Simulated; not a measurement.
# VO2Cr, r2SCAN: a self-consistent calculation at fixed positions

Program: an electronic-structure code (development build), plane waves with its own PAW datasets. The cell is a known structure type with other elements put in, at an estimated volume. It was generated, and needn't be a real material.

## Input

Lengths are in Å, energies in eV and positions fractional. Keys for the starting density, mixing and convergence are left out.

```yaml
crystal:
  lattice:
    - [0.73109634, -1.2974835, -2.46629167]
    - [0.0, 1.48928237, -2.46629167]
    - [4.94571507, 1.2974835, 2.46629167]
  atoms:
    - { symbol: V, position: [0.5, 0.5, 0.5], spin: 2.0 }
    - { symbol: O, position: [0.11, 0.11, 0.33] }
    - { symbol: O, position: [0.89, 0.89, 0.67] }
    - { symbol: Cr, position: [0.0, 0.0, 0.0], spin: -3.0 }
kpoints:
  mp_grid: { grid: [7, 7, 4], shift: [0.0, 0.0, 0.5] }
magnetization:
  spin_polarized: true
scf:
  occupations: { method: fermi_dirac }
hamiltonian:
  pseudopotentials: { kind: paw }
  xc: r2scan
basis:
  ecutwfc: 500
```

## Result

- Free energy: -7438.4010 eV per cell, -1859.6003 eV per atom (its zero depends on the PAW datasets)
- Energy extrapolated to zero smearing: -7438.3596 eV per cell
- Valence electrons: 39
- k-points at the start of the run: 56
- Spin: collinear
- Total spin moment of the cell: about -1.6 μB

Electrons near each atom are the smooth valence density's integral over a sphere (radii in Å: V 1.40, O 0.95, Cr 1.40). The spheres may overlap, only waves up to 11 Å⁻¹ are summed, and the values aren't ionic charges. The spin moments are the program's own, from other spheres that don't overlap.

| Atom | Electrons | Spin moment, μB |
|---|---|---|
| V 1 | 13.90 | 1.27 |
| O 2 | 6.01 | -0.01 |
| O 3 | 6.01 | -0.01 |
| Cr 4 | 14.20 | -2.28 |

Long-wave Fourier components of the smooth valence density, as its integral over the cell times exp(-iG·r), in electrons:

| h k l | d, Å | Re | Im |
|---|---|---|---|
| 0 0 1 | 5.428 | -4.16 | 0.00 |
| 0 0 2 | 2.714 | 12.1 | 0.00 |
| 1 0 0 | 2.466 | 7.00 | 0.00 |
| 0 1 0 | 2.466 | 7.00 | 0.00 |
| 1 1 -1 | 2.466 | 7.00 | 0.00 |
| 1 0 -1 | 2.386 | 16.2 | 0.00 |
| 0 1 -1 | 2.386 | 16.2 | 0.00 |
| 1 1 0 | 2.386 | 16.2 | 0.00 |
| 0 1 1 | 2.127 | 7.06 | 0.00 |
| 1 0 1 | 2.127 | 7.06 | 0.00 |
| 1 1 -2 | 2.127 | 7.06 | 0.00 |
| 1 0 -2 | 1.981 | -4.89 | 0.00 |
| 0 1 -2 | 1.981 | -4.89 | 0.00 |
| 1 1 1 | 1.981 | -4.89 | 0.00 |

This state isn't known to be the ground state.
